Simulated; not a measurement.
# K8Hg2P4, a composed functional: a self-consistent calculation at fixed positions

Program: an electronic-structure code (development build), plane waves with its own PAW datasets. The cell is a slab in vacuum. It was generated, and needn't be a real material.

## Input

Lengths are in Å, energies in eV and positions fractional. Keys for the starting density, mixing and convergence are left out.

```yaml
crystal:
  lattice:
    - [5.795923, 0.0, 0.0]
    - [-2.725805, -12.294423, 0.0]
    - [0.0, 0.0, 23.02548904]
  atoms:
    - { symbol: K, position: [0.868332, 0.982293, 0.45266553] }
    - { symbol: K, position: [0.227621, 0.724106, 0.61051522] }
    - { symbol: K, position: [0.68086, 0.619971, 0.46686982] }
    - { symbol: K, position: [0.036823, 0.355565, 0.63084389] }
    - { symbol: Hg, position: [0.266387, 0.801741, 0.46262433] }
    - { symbol: Hg, position: [0.652877, 0.542592, 0.62476054] }
    - { symbol: P, position: [0.984531, 0.220639, 0.36915611] }
    - { symbol: P, position: [0.335313, 0.948929, 0.52957137] }
    - { symbol: P, position: [0.202291, 0.655943, 0.38713908] }
    - { symbol: P, position: [0.563286, 0.399044, 0.5486668] }
    - { symbol: K, position: [0.083302, 0.415478, 0.46595244] }
    - { symbol: K, position: [0.444633, 0.156447, 0.62460339] }
    - { symbol: K, position: [0.458426, 0.18737, 0.45284204] }
    - { symbol: K, position: [0.823764, 0.930694, 0.61478626] }
kpoints:
  mp_grid: { grid: [3, 2, 1], shift: [0.5, 0.0, 0.0] }
magnetization:
  spin_polarized: false
scf:
  occupations: { method: fermi_dirac }
  lower_state_search: "off"
hamiltonian:
  pseudopotentials: { kind: paw }
  xc: { exchange: r2scan, correlation: pbe }
efield:
  axis: 3
  dipole_correction: true
basis:
  ecutwfc: 500
```

## Result

- Free energy: -43027.7560 eV per cell, -3073.4111 eV per atom (its zero depends on the PAW datasets)
- Energy extrapolated to zero smearing: -43027.4512 eV per cell
- Valence electrons: 132
- k-points at the start of the run: 4
- Spin: not polarised

Electrons near each atom are the smooth valence density's integral over a sphere (radii in Å: K 1.40, Hg 1.40, P 1.39). The spheres may overlap, only waves up to 11 Å⁻¹ are summed, and the values aren't ionic charges.

| Atom | Electrons |
|---|---|
| K 1 | 7.82 |
| K 2 | 7.82 |
| K 3 | 7.83 |
| K 4 | 7.82 |
| Hg 5 | 18.70 |
| Hg 6 | 18.59 |
| P 7 | 3.96 |
| P 8 | 4.43 |
| P 9 | 4.13 |
| P 10 | 4.33 |
| K 11 | 7.83 |
| K 12 | 7.82 |
| K 13 | 7.82 |
| K 14 | 7.82 |

Long-wave Fourier components of the smooth valence density, as its integral over the cell times exp(-iG·r), in electrons:

| h k l | d, Å | Re | Im |
|---|---|---|---|
| 0 0 1 | 23.026 | -110 | 20.1 |
| 0 1 0 | 12.294 | -9.78 | 14.2 |
| 0 0 2 | 11.513 | 57.5 | -22.8 |
| 0 1 1 | 10.845 | 6.14 | -25.1 |
| 0 1 -1 | 10.845 | 4.73 | -3.67 |
| 0 1 2 | 8.403 | 2.46 | 29.0 |
| 0 1 -2 | 8.403 | 6.57 | -1.23 |
| 0 0 3 | 7.675 | -4.65 | 3.29 |
| 0 1 3 | 6.511 | -8.63 | -22.5 |
| 0 1 -3 | 6.511 | -17.4 | 0.01 |
| 0 2 0 | 6.147 | -0.41 | 1.73 |
| 0 2 1 | 5.939 | 1.26 | 8.29 |
| 0 2 -1 | 5.939 | 1.36 | -17.1 |
| 0 0 4 | 5.756 | -23.5 | 28.7 |

This state isn't known to be the ground state.
